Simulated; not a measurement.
# Ir, HSE06: a self-consistent calculation at fixed positions

Program: an electronic-structure code (development build), plane waves with its own PAW datasets. The cell is a known structure type with other elements put in, at an estimated volume. It was generated, and needn't be a real material.

## Input

Lengths are in Å, energies in eV and positions fractional. Keys for the starting density, mixing and convergence are left out.

```yaml
crystal:
  lattice:
    - [-1.807969, 1.807969, 1.807969]
    - [1.807969, -1.807969, 1.807969]
    - [1.807969, 1.807969, -1.807969]
  atoms:
    - { symbol: Ir, position: [0.0, 0.0, 0.0], spin: 1.0 }
kpoints:
  mp_grid: { grid: [7, 7, 7], shift: [0, 0, 0] }
magnetization:
  spin_polarized: true
scf:
  occupations: { method: fermi_dirac }
hamiltonian:
  pseudopotentials: { kind: paw }
  xc: hse06
basis:
  ecutwfc: 420
```

## Result

- Free energy: -11934.5129 eV per cell, -11934.5129 eV per atom (its zero depends on the PAW datasets)
- Energy extrapolated to zero smearing: -11934.5038 eV per cell
- Valence electrons: 17
- k-points at the start of the run: 20
- Spin: collinear
- Total spin moment of the cell: about 1.9 μB

Electrons near each atom are the smooth valence density's integral over a sphere (radii in Å: Ir 1.40). The spheres may overlap, only waves up to 11 Å⁻¹ are summed, and the values aren't ionic charges. The spin moments are the program's own, from other spheres that don't overlap.

| Atom | Electrons | Spin moment, μB |
|---|---|---|
| Ir 1 | 15.25 | 1.98 |

Long-wave Fourier components of the smooth valence density, as its integral over the cell times exp(-iG·r), in electrons:

| h k l | d, Å | Re | Im |
|---|---|---|---|
| 0 0 1 | 2.557 | 8.22 | 0.00 |
| 0 1 0 | 2.557 | 8.22 | 0.00 |
| 0 1 -1 | 2.557 | 8.22 | 0.00 |
| 1 0 0 | 2.557 | 8.22 | 0.00 |
| 1 0 -1 | 2.557 | 8.22 | 0.00 |
| 1 -1 0 | 2.557 | 8.22 | 0.00 |
| 1 1 -1 | 1.808 | 4.64 | 0.00 |
| 1 -1 1 | 1.808 | 4.64 | 0.00 |
| 1 -1 -1 | 1.808 | 4.64 | 0.00 |
| 0 1 1 | 1.476 | 2.84 | 0.00 |
| 0 1 -2 | 1.476 | 2.84 | 0.00 |
| 0 2 -1 | 1.476 | 2.84 | 0.00 |
| 1 0 1 | 1.476 | 2.84 | 0.00 |
| 1 1 0 | 1.476 | 2.84 | 0.00 |

This state isn't known to be the ground state.
